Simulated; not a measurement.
# GeAu2Se4Hg, a composed functional: a self-consistent calculation at fixed positions

Program: an electronic-structure code (development build), plane waves with its own PAW datasets. The cell is a known structure type with other elements put in, at an estimated volume. It was generated, and needn't be a real material.

## Input

Lengths are in Å, energies in eV and positions fractional. Keys for the starting density, mixing and convergence are left out.

```yaml
crystal:
  lattice:
    - [0.0, 5.916181, 0.0]
    - [5.916181, 0.0, 0.0]
    - [2.958091, 2.958091, -5.688157]
  atoms:
    - { symbol: Ge, position: [0.5, 0.5, 0.0] }
    - { symbol: Au, position: [0.25, 0.75, 0.5] }
    - { symbol: Au, position: [0.75, 0.25, 0.5] }
    - { symbol: Se, position: [0.4042, 0.4042, 0.7326] }
    - { symbol: Se, position: [0.5958, 0.1368, 0.2674] }
    - { symbol: Se, position: [0.8632, 0.8632, 0.7326] }
    - { symbol: Se, position: [0.1368, 0.5958, 0.2674] }
    - { symbol: Hg, position: [0.0, 0.0, 0.0] }
kpoints:
  mp_grid: { grid: [4, 4, 3], shift: [0.0, 0.0, 0.5] }
magnetization:
  spin_polarized: false
scf:
  occupations: { method: fermi_dirac }
  lower_state_search: "off"
hamiltonian:
  pseudopotentials: { kind: paw }
  xc: { exchange: { slater: 0.57, pbe: 0.43 }, correlation: lyp }
basis:
  ecutwfc: 420
```

## Result

- Free energy: -65241.3612 eV per cell, -8155.1701 eV per atom (its zero depends on the PAW datasets)
- Energy extrapolated to zero smearing: -65241.3391 eV per cell
- Valence electrons: 136
- k-points at the start of the run: 17
- Spin: not polarised

Electrons near each atom are the smooth valence density's integral over a sphere (radii in Å: Ge 1.40, Au 1.40, Se 1.40, Hg 1.40). The spheres may overlap, only waves up to 11 Å⁻¹ are summed, and the values aren't ionic charges.

| Atom | Electrons |
|---|---|
| Ge 1 | 12.98 |
| Au 2 | 18.04 |
| Au 3 | 18.04 |
| Se 4 | 15.12 |
| Se 5 | 15.12 |
| Se 6 | 15.12 |
| Se 7 | 15.12 |
| Hg 8 | 18.53 |

Long-wave Fourier components of the smooth valence density, as its integral over the cell times exp(-iG·r), in electrons:

| h k l | d, Å | Re | Im |
|---|---|---|---|
| 0 0 1 | 5.688 | -9.44 | 0.00 |
| 0 1 0 | 5.249 | 0.11 | 0.00 |
| 0 1 1 | 5.249 | 0.11 | 0.00 |
| 1 0 0 | 5.249 | 0.11 | 0.00 |
| 1 0 1 | 5.249 | 0.11 | 0.00 |
| 1 1 1 | 4.183 | -1.86 | 0.00 |
| 1 -1 0 | 4.183 | -1.87 | 0.00 |
| 1 1 0 | 3.370 | 49.4 | 45.4 |
| 1 -1 1 | 3.370 | 49.4 | 45.4 |
| 1 -1 -1 | 3.370 | 49.4 | -45.4 |
| 1 1 2 | 3.370 | 49.4 | -45.4 |
| 0 1 2 | 3.193 | 7.95 | 0.00 |
| 0 1 -1 | 3.193 | 7.95 | 0.00 |
| 1 0 2 | 3.193 | 7.95 | 0.00 |

This state isn't known to be the ground state.
